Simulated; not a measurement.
# TlSr2, PBEsol: a self-consistent calculation at fixed positions

Program: an electronic-structure code (development build), plane waves with its own PAW datasets. The cell is a known structure type with other elements put in, at an estimated volume. It was generated, and needn't be a real material.

## Input

Lengths are in Å, energies in eV and positions fractional. Keys for the starting density, mixing and convergence are left out.

```yaml
crystal:
  lattice:
    - [5.087713, 0.0, 0.0]
    - [0.0, 5.087713, 0.0]
    - [0.0, 0.0, 3.351563]
  atoms:
    - { symbol: Tl, position: [0.0, 0.0, 0.0] }
    - { symbol: Sr, position: [0.0, 0.5, 0.5] }
    - { symbol: Sr, position: [0.5, 0.0, 0.5] }
kpoints:
  mp_grid: { grid: [4, 4, 5], shift: [0.0, 0.0, 0.0] }
magnetization:
  spin_polarized: false
scf:
  occupations: { method: fermi_dirac }
  lower_state_search: "off"
hamiltonian:
  pseudopotentials: { kind: paw }
  xc: pbesol
basis:
  ecutwfc: 420
```

## Result

- Free energy: -18279.4658 eV per cell, -6093.1553 eV per atom (its zero depends on the PAW datasets)
- Energy extrapolated to zero smearing: -18279.4267 eV per cell
- Valence electrons: 33
- k-points at the start of the run: 18
- Spin: not polarised

Electrons near each atom are the smooth valence density's integral over a sphere (radii in Å: Tl 1.40, Sr 1.40). The spheres may overlap, only waves up to 11 Å⁻¹ are summed, and the values aren't ionic charges.

| Atom | Electrons |
|---|---|
| Tl 1 | 11.67 |
| Sr 2 | 8.22 |
| Sr 3 | 8.22 |

Long-wave Fourier components of the smooth valence density, as its integral over the cell times exp(-iG·r), in electrons:

| h k l | d, Å | Re | Im |
|---|---|---|---|
| 0 1 0 | 5.088 | 10.3 | 0.00 |
| 1 0 0 | 5.088 | 10.3 | 0.00 |
| 1 1 0 | 3.598 | -2.93 | 0.00 |
| 1 -1 0 | 3.598 | -2.93 | 0.00 |
| 0 0 1 | 3.352 | -2.42 | 0.00 |
| 0 1 1 | 2.799 | 6.25 | 0.00 |
| 0 1 -1 | 2.799 | 6.25 | 0.00 |
| 1 0 1 | 2.799 | 6.25 | 0.00 |
| 1 0 -1 | 2.799 | 6.25 | 0.00 |
| 0 2 0 | 2.544 | 12.9 | 0.00 |
| 2 0 0 | 2.544 | 12.9 | 0.00 |
| 1 1 1 | 2.452 | 12.3 | 0.00 |
| 1 1 -1 | 2.452 | 12.3 | 0.00 |
| 1 -1 1 | 2.452 | 12.3 | 0.00 |

This state isn't known to be the ground state.
